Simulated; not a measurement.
# ZnEu2Co2, a composed functional: a self-consistent calculation at fixed positions

Program: an electronic-structure code (development build), plane waves with its own PAW datasets. The cell is a known structure type with other elements put in, at an estimated volume. It was generated, and needn't be a real material.

## Input

Lengths are in Å, energies in eV and positions fractional. Keys for the starting density, mixing and convergence are left out.

```yaml
crystal:
  lattice:
    - [0.0, 3.833863, 0.0]
    - [3.833863, 0.0, 0.0]
    - [1.916931, 1.916931, -6.771339]
  atoms:
    - { symbol: Zn, position: [0.0, 0.0, 0.0] }
    - { symbol: Eu, position: [0.336, 0.336, 0.328] }
    - { symbol: Eu, position: [0.664, 0.664, 0.672] }
    - { symbol: Co, position: [0.1455, 0.1455, 0.709] }
    - { symbol: Co, position: [0.8545, 0.8545, 0.291] }
kpoints:
  mp_grid: { grid: [5, 5, 3], shift: [0.0, 0.0, 0.0] }
magnetization:
  spin_polarized: false
scf:
  occupations: { method: cold, width: 0.0702 }
  lower_state_search: "off"
hamiltonian:
  pseudopotentials: { kind: paw }
  xc:
    exchange: { pbe: { weight: 1.0, kappa: 1.285, mu: 0.2152 } }
    correlation: pbesol
basis:
  ecutwfc: 420
```

## Result

- Free energy: -31139.1654 eV per cell, -6227.8331 eV per atom (its zero depends on the PAW datasets)
- Energy extrapolated to zero smearing: -31139.1761 eV per cell
- Valence electrons: 80
- k-points at the start of the run: 24
- Spin: not polarised

Electrons near each atom are the smooth valence density's integral over a sphere (radii in Å: Zn 1.40, Eu 1.40, Co 1.39). The spheres may overlap, only waves up to 11 Å⁻¹ are summed, and the values aren't ionic charges.

| Atom | Electrons |
|---|---|
| Zn 1 | 12.18 |
| Eu 2 | 14.99 |
| Eu 3 | 14.99 |
| Co 4 | 17.15 |
| Co 5 | 17.15 |

Long-wave Fourier components of the smooth valence density, as its integral over the cell times exp(-iG·r), in electrons:

| h k l | d, Å | Re | Im |
|---|---|---|---|
| 0 0 1 | 6.771 | -11.1 | 0.00 |
| 0 1 0 | 3.689 | 14.7 | 0.00 |
| 0 1 1 | 3.689 | 14.7 | 0.00 |
| 1 0 0 | 3.689 | 14.7 | 0.00 |
| 1 0 1 | 3.689 | 14.7 | 0.00 |
| 0 0 2 | 3.386 | -26.2 | 0.00 |
| 0 1 2 | 2.922 | 4.07 | 0.00 |
| 0 1 -1 | 2.922 | 4.07 | 0.00 |
| 1 0 2 | 2.922 | 4.07 | 0.00 |
| 1 0 -1 | 2.922 | 4.07 | 0.00 |
| 1 1 1 | 2.711 | 49.2 | 0.00 |
| 1 -1 0 | 2.711 | 49.2 | 0.00 |
| 1 1 0 | 2.517 | -5.87 | 0.00 |
| 1 1 2 | 2.517 | -5.87 | 0.00 |

This state isn't known to be the ground state.
